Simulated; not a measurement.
# MoRbTe2F6, PBE +U: a self-consistent calculation at fixed positions

Program: an electronic-structure code (development build), plane waves with its own PAW datasets. The cell is a known structure type with other elements put in, at an estimated volume. It was generated, and needn't be a real material.

## Input

Lengths are in Å, energies in eV and positions fractional. Keys for the starting density, mixing and convergence are left out.

```yaml
crystal:
  lattice:
    - [0.0, 4.35203, 4.35203]
    - [4.35203, 0.0, 4.35203]
    - [4.35203, 4.35203, 0.0]
  atoms:
    - { symbol: Mo, position: [0.0, 0.0, 0.0], spin: 2.0 }
    - { symbol: Rb, position: [0.5, 0.5, 0.5] }
    - { symbol: Te, position: [0.25, 0.25, 0.25] }
    - { symbol: Te, position: [0.75, 0.75, 0.75] }
    - { symbol: F, position: [0.773, 0.227, 0.227] }
    - { symbol: F, position: [0.227, 0.773, 0.227] }
    - { symbol: F, position: [0.227, 0.773, 0.773] }
    - { symbol: F, position: [0.773, 0.227, 0.773] }
    - { symbol: F, position: [0.227, 0.227, 0.773] }
    - { symbol: F, position: [0.773, 0.773, 0.227] }
kpoints:
  mp_grid: { grid: [4, 4, 4], shift: [0.0, 0.0, 0.0] }
magnetization:
  spin_polarized: true
scf:
  occupations: { method: fermi_dirac }
hamiltonian:
  pseudopotentials: { kind: paw }
  xc: pbe
  hubbard:
    projectors: all-electron-ortho-atomic
    sites: [{ species: Mo, l: d, u_eff: 3.7 }]
    double_counting: amf
basis:
  ecutwfc: 420
```

## Result

- Free energy: -27031.7582 eV per cell, -2703.1758 eV per atom (its zero depends on the PAW datasets)
- Energy extrapolated to zero smearing: -27031.6819 eV per cell
- Valence electrons: 97
- k-points at the start of the run: 36 (the crystal's symmetry wasn't imposed)
- Spin: collinear
- Total spin moment of the cell: about 0.0 μB

Electrons near each atom are the smooth valence density's integral over a sphere (radii in Å: Mo 1.40, Rb 1.40, Te 1.40, F 0.96). The spheres may overlap, only waves up to 11 Å⁻¹ are summed, and the values aren't ionic charges. The spin moments are the program's own, from other spheres that don't overlap.

| Atom | Electrons | Spin moment, μB |
|---|---|---|
| Mo 1 | 13.06 | 0.00 |
| Rb 2 | 7.71 | 0.00 |
| Te 3 | 13.80 | -1.33 |
| Te 4 | 13.80 | 1.33 |
| F 5 | 6.73 | -0.02 |
| F 6 | 6.73 | -0.02 |
| F 7 | 6.73 | 0.00 |
| F 8 | 6.73 | 0.00 |
| F 9 | 6.73 | 0.03 |
| F 10 | 6.73 | 0.01 |

Eigenvalues of the Hubbard occupation matrices (spin up; spin down):

- Mo 1 4d: 0.17 0.23 0.30 0.30 0.98; 0.17 0.22 0.30 0.30 0.98

Long-wave Fourier components of the smooth valence density, as its integral over the cell times exp(-iG·r), in electrons:

| h k l | d, Å | Re | Im |
|---|---|---|---|
| 0 0 1 | 5.025 | 9.69 | 0.00 |
| 0 1 0 | 5.025 | 9.65 | 0.00 |
| 1 0 0 | 5.025 | 9.65 | 0.00 |
| 1 1 1 | 5.025 | 9.65 | 0.00 |
| 0 1 1 | 4.352 | 5.13 | 0.00 |
| 1 0 1 | 4.352 | 5.13 | 0.00 |
| 1 1 0 | 4.352 | 5.12 | 0.00 |
| 1 2 1 | 3.077 | 20.9 | 0.00 |
| 2 1 1 | 3.077 | 20.9 | 0.00 |
| 0 1 -1 | 3.077 | 21.0 | 0.00 |
| 1 0 -1 | 3.077 | 21.0 | 0.00 |
| 1 1 2 | 3.077 | 21.0 | 0.00 |
| 1 -1 0 | 3.077 | 20.9 | 0.00 |
| 0 1 2 | 2.624 | 1.81 | 0.00 |

This state isn't known to be the ground state.
